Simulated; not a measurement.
# Hf2Co4, PBE: a self-consistent calculation at fixed positions

Program: an electronic-structure code (development build), plane waves with its own PAW datasets. The cell is strained, with displaced atoms. It was generated, and needn't be a real material.

## Input

Lengths are in Å, energies in eV and positions fractional. Keys for the starting density, mixing and convergence are left out.

```yaml
crystal:
  lattice:
    - [0.04956, 3.45889, 3.38087]
    - [3.455431, -0.003613, 3.434043]
    - [3.436996, 3.493627, 0.014823]
  atoms:
    - { symbol: Hf, position: [0.054019, 0.005431, 0.967312] }
    - { symbol: Hf, position: [0.273362, 0.23001, 0.288327] }
    - { symbol: Co, position: [0.599716, 0.666658, 0.563679] }
    - { symbol: Co, position: [0.124194, 0.602001, 0.673802] }
    - { symbol: Co, position: [0.673933, 0.599369, 0.084545] }
    - { symbol: Co, position: [0.610348, 0.132327, 0.636296] }
kpoints:
  mp_grid: { grid: [5, 5, 5], shift: [0.5, 0.5, 0.0] }
magnetization:
  spin_polarized: false
scf:
  occupations: { method: fermi_dirac }
  lower_state_search: "off"
hamiltonian:
  pseudopotentials: { kind: paw }
  xc: pbe
basis:
  ecutwfc: 420
```

## Result

- Free energy: -51948.1738 eV per cell, -8658.0290 eV per atom (its zero depends on the PAW datasets)
- Energy extrapolated to zero smearing: -51948.0364 eV per cell
- Valence electrons: 120
- k-points at the start of the run: 63
- Spin: not polarised

Electrons near each atom are the smooth valence density's integral over a sphere (radii in Å: Hf 1.40, Co 1.39). The spheres may overlap, only waves up to 11 Å⁻¹ are summed, and the values aren't ionic charges.

| Atom | Electrons |
|---|---|
| Hf 1 | 24.27 |
| Hf 2 | 24.21 |
| Co 3 | 17.19 |
| Co 4 | 17.40 |
| Co 5 | 17.27 |
| Co 6 | 17.17 |

Long-wave Fourier components of the smooth valence density, as its integral over the cell times exp(-iG·r), in electrons:

| h k l | d, Å | Re | Im |
|---|---|---|---|
| 0 1 0 | 3.993 | 2.42 | -2.24 |
| 1 1 1 | 3.987 | 1.46 | -0.58 |
| 0 0 1 | 3.963 | -1.70 | 6.15 |
| 1 0 0 | 3.911 | -2.78 | -6.73 |
| 1 0 1 | 3.478 | 13.3 | 5.99 |
| 0 1 1 | 3.421 | -4.53 | 4.43 |
| 1 1 0 | 3.399 | -7.28 | -6.43 |
| 1 1 2 | 2.450 | 29.8 | -23.6 |
| 0 1 -1 | 2.445 | 24.9 | 0.67 |
| 1 2 1 | 2.436 | 28.7 | -1.60 |
| 1 -1 0 | 2.428 | 26.3 | -8.89 |
| 2 1 1 | 2.417 | 27.3 | -17.5 |
| 1 0 -1 | 2.388 | 28.6 | -4.35 |
| 1 0 2 | 2.098 | 21.9 | 34.3 |

This state isn't known to be the ground state.
